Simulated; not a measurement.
# Cu4Eu4O8, a composed functional: a self-consistent calculation at fixed positions

Program: an electronic-structure code (development build), plane waves with its own PAW datasets. The cell is strained, with displaced atoms. It was generated, and needn't be a real material.

## Input

Lengths are in Å, energies in eV and positions fractional. Keys for the starting density, mixing and convergence are left out.

```yaml
crystal:
  lattice:
    - [3.646716, 6.339975, -0.093926]
    - [-3.37931, 6.185588, -0.093253]
    - [-0.045095, -2.172291, 5.589656]
  atoms:
    - { symbol: Cu, position: [0.993066, 0.003875, 0.99567] }
    - { symbol: Cu, position: [0.998296, 0.499982, 0.99317] }
    - { symbol: Cu, position: [0.504128, 0.994694, 0.005356] }
    - { symbol: Cu, position: [0.501436, 0.504997, 0.00497] }
    - { symbol: Eu, position: [0.254176, 0.249834, 0.495542] }
    - { symbol: Eu, position: [0.256456, 0.747042, 0.501928] }
    - { symbol: Eu, position: [0.747243, 0.24842, 0.490607] }
    - { symbol: Eu, position: [0.750459, 0.749797, 0.492308] }
    - { symbol: O, position: [0.051381, 0.05368, 0.312127] }
    - { symbol: O, position: [0.069061, 0.540315, 0.317008] }
    - { symbol: O, position: [0.550691, 0.054359, 0.318274] }
    - { symbol: O, position: [0.559339, 0.553036, 0.322994] }
    - { symbol: O, position: [0.446103, 0.447441, 0.681533] }
    - { symbol: O, position: [0.444582, 0.949245, 0.678219] }
    - { symbol: O, position: [0.941805, 0.44664, 0.681852] }
    - { symbol: O, position: [0.945928, 0.949932, 0.680487] }
kpoints:
  mp_grid: { grid: [3, 3, 3], shift: [0.0, 0.5, 0.5] }
magnetization:
  spin_polarized: false
scf:
  occupations: { method: fermi_dirac }
  lower_state_search: "off"
hamiltonian:
  pseudopotentials: { kind: paw }
  xc:
    exchange: { pbe: { weight: 1.0, kappa: 1.175, mu: 0.2418 } }
    correlation: pbesol
basis:
  ecutwfc: 420
```

## Result

- Free energy: -66385.7555 eV per cell, -4149.1097 eV per atom (its zero depends on the PAW datasets)
- Energy extrapolated to zero smearing: -66384.6109 eV per cell
- Valence electrons: 192
- k-points at the start of the run: 14
- Spin: not polarised

Electrons near each atom are the smooth valence density's integral over a sphere (radii in Å: Cu 1.40, Eu 1.40, O 0.95). The spheres may overlap, only waves up to 11 Å⁻¹ are summed, and the values aren't ionic charges.

| Atom | Electrons |
|---|---|
| Cu 1 | 19.38 |
| Cu 2 | 19.33 |
| Cu 3 | 19.26 |
| Cu 4 | 19.23 |
| Eu 5 | 14.99 |
| Eu 6 | 14.95 |
| Eu 7 | 14.97 |
| Eu 8 | 14.94 |
| O 9 | 5.77 |
| O 10 | 5.77 |
| O 11 | 5.82 |
| O 12 | 5.80 |
| O 13 | 5.77 |
| O 14 | 5.76 |
| O 15 | 5.79 |
| O 16 | 5.78 |

Long-wave Fourier components of the smooth valence density, as its integral over the cell times exp(-iG·r), in electrons:

| h k l | d, Å | Re | Im |
|---|---|---|---|
| 1 0 0 | 6.117 | -1.33 | 1.34 |
| 0 1 0 | 5.902 | -0.22 | 0.03 |
| 1 1 0 | 5.800 | 0.07 | -0.53 |
| 0 0 1 | 5.557 | -4.90 | -1.70 |
| 1 1 -1 | 5.078 | -0.07 | -1.33 |
| 1 0 -1 | 4.589 | 0.83 | -0.71 |
| 0 1 -1 | 4.500 | 1.20 | 1.11 |
| 1 0 1 | 3.760 | 1.99 | 3.55 |
| 0 1 1 | 3.706 | -0.55 | 0.45 |
| 1 -1 0 | 3.511 | 0.09 | 2.89 |
| 2 1 -1 | 3.500 | -1.00 | 1.66 |
| 2 1 0 | 3.446 | 0.62 | 1.53 |
| 1 1 1 | 3.421 | 0.10 | -0.51 |
| 1 2 -1 | 3.381 | 0.36 | -1.32 |

This state isn't known to be the ground state.
